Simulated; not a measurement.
# As2I6, r2SCAN: a self-consistent calculation at fixed positions

Program: an electronic-structure code (development build), plane waves with its own PAW datasets. The cell is strained, with displaced atoms. It was generated, and needn't be a real material.

## Input

Lengths are in Å, energies in eV and positions fractional. Keys for the starting density, mixing and convergence are left out.

```yaml
crystal:
  lattice:
    - [3.151197, -2.533579, -6.066671]
    - [-0.059888, 4.028344, -6.073963]
    - [5.065156, 6.477827, 0.018821]
  atoms:
    - { symbol: As, position: [0.203386, 0.598644, 0.592119] }
    - { symbol: As, position: [0.804926, 0.418075, 0.381816] }
    - { symbol: I, position: [0.443809, 0.817479, 0.246614] }
    - { symbol: I, position: [0.73924, 0.193281, 0.240701] }
    - { symbol: I, position: [0.062199, 0.485731, 0.237624] }
    - { symbol: I, position: [0.571632, 0.174904, 0.765447] }
    - { symbol: I, position: [0.222311, 0.824986, 0.737135] }
    - { symbol: I, position: [0.924018, 0.506217, 0.747352] }
kpoints:
  mp_grid: { grid: [3, 4, 3], shift: [0.5, 0.5, 0.5] }
magnetization:
  spin_polarized: false
scf:
  occupations: { method: fermi_dirac }
  lower_state_search: "off"
hamiltonian:
  pseudopotentials: { kind: paw }
  xc: r2scan
basis:
  ecutwfc: 500
```

## Result

- Free energy: -54898.3863 eV per cell, -6862.2983 eV per atom (its zero depends on the PAW datasets)
- Energy extrapolated to zero smearing: -54898.3863 eV per cell
- Valence electrons: 132
- k-points at the start of the run: 18
- Spin: not polarised

Electrons near each atom are the smooth valence density's integral over a sphere (radii in Å: As 1.40, I 1.40). The spheres may overlap, only waves up to 11 Å⁻¹ are summed, and the values aren't ionic charges.

| Atom | Electrons |
|---|---|
| As 1 | 13.89 |
| As 2 | 14.09 |
| I 3 | 15.11 |
| I 4 | 15.08 |
| I 5 | 15.16 |
| I 6 | 15.07 |
| I 7 | 15.11 |
| I 8 | 15.06 |

Long-wave Fourier components of the smooth valence density, as its integral over the cell times exp(-iG·r), in electrons:

| h k l | d, Å | Re | Im |
|---|---|---|---|
| 0 0 1 | 7.124 | -19.1 | -1.77 |
| 1 1 0 | 6.075 | 5.23 | -0.62 |
| 1 0 0 | 6.062 | 9.40 | 2.52 |
| 0 1 1 | 6.036 | 6.24 | -0.69 |
| 0 1 0 | 5.476 | -26.3 | -0.01 |
| 1 0 -1 | 5.443 | -27.3 | 0.65 |
| 1 1 1 | 5.395 | -29.5 | 3.99 |
| 1 1 -1 | 4.109 | 15.3 | -1.23 |
| 1 0 1 | 4.080 | 11.4 | 5.17 |
| 0 1 2 | 4.050 | 14.2 | 3.34 |
| 1 -1 -1 | 3.653 | -16.3 | -1.43 |
| 2 1 0 | 3.645 | -9.17 | -4.81 |
| 1 2 1 | 3.644 | -10.9 | -2.89 |
| 0 1 -1 | 3.566 | 22.9 | -6.83 |

This state isn't known to be the ground state.
